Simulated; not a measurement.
# Rb2Sb2O8, PBEsol: a self-consistent calculation at fixed positions

Program: an electronic-structure code (development build), plane waves with its own PAW datasets. The cell is a known structure type with other elements put in, at an estimated volume. It was generated, and needn't be a real material.

## Input

Lengths are in Å, energies in eV and positions fractional. Keys for the starting density, mixing and convergence are left out.

```yaml
crystal:
  lattice:
    - [0.0, 5.16027, 0.0]
    - [5.766801, 0.0, 0.0]
    - [-1.678273, 2.580135, -6.136907]
  atoms:
    - { symbol: Rb, position: [0.7625, 0.75, 0.5] }
    - { symbol: Rb, position: [0.2375, 0.25, 0.5] }
    - { symbol: Sb, position: [0.0, 0.0, 0.0] }
    - { symbol: Sb, position: [0.5, 0.5, 0.0] }
    - { symbol: O, position: [0.996, 0.966, 0.69] }
    - { symbol: O, position: [0.186, 0.534, 0.31] }
    - { symbol: O, position: [0.004, 0.034, 0.31] }
    - { symbol: O, position: [0.814, 0.466, 0.69] }
    - { symbol: O, position: [0.354, 0.178, 0.876] }
    - { symbol: O, position: [0.73, 0.322, 0.124] }
    - { symbol: O, position: [0.646, 0.822, 0.124] }
    - { symbol: O, position: [0.27, 0.678, 0.876] }
kpoints:
  mp_grid: { grid: [4, 3, 3], shift: [0.0, 0.0, 0.0] }
magnetization:
  spin_polarized: false
scf:
  occupations: { method: fermi_dirac, width: 0.0212 }
  lower_state_search: "off"
hamiltonian:
  pseudopotentials: { kind: paw }
  xc: pbesol
basis:
  ecutwfc: 420
```

## Result

- Free energy: -23722.9470 eV per cell, -1976.9122 eV per atom (its zero depends on the PAW datasets)
- Energy extrapolated to zero smearing: -23722.9345 eV per cell
- Valence electrons: 96
- k-points at the start of the run: 19
- Spin: not polarised

Electrons near each atom are the smooth valence density's integral over a sphere (radii in Å: Rb 1.40, Sb 1.40, O 0.95). The spheres may overlap, only waves up to 11 Å⁻¹ are summed, and the values aren't ionic charges.

| Atom | Electrons |
|---|---|
| Rb 1 | 7.68 |
| Rb 2 | 7.68 |
| Sb 3 | 13.28 |
| Sb 4 | 13.28 |
| O 5 | 5.45 |
| O 6 | 5.45 |
| O 7 | 5.45 |
| O 8 | 5.45 |
| O 9 | 5.55 |
| O 10 | 5.55 |
| O 11 | 5.55 |
| O 12 | 5.55 |

Long-wave Fourier components of the smooth valence density, as its integral over the cell times exp(-iG·r), in electrons:

| h k l | d, Å | Re | Im |
|---|---|---|---|
| 0 0 1 | 6.137 | 18.5 | 0.00 |
| 1 0 0 | 4.757 | 7.99 | 0.00 |
| 1 0 1 | 4.757 | -7.99 | 0.00 |
| 1 1 0 | 3.813 | 17.1 | 0.00 |
| 1 -1 1 | 3.813 | 17.1 | 0.00 |
| 1 1 1 | 3.446 | 29.0 | 0.00 |
| 1 -1 0 | 3.446 | 29.0 | 0.00 |
| 1 0 2 | 3.206 | 13.7 | 0.00 |
| 1 0 -1 | 3.206 | -13.7 | 0.00 |
| 0 0 2 | 3.068 | 13.4 | 0.00 |
| 1 1 -1 | 3.065 | 20.5 | 0.00 |
| 1 -1 2 | 3.065 | 20.5 | 0.00 |
| 0 2 -1 | 2.829 | 8.26 | 0.00 |
| 0 2 0 | 2.781 | 13.7 | 0.00 |

This state isn't known to be the ground state.
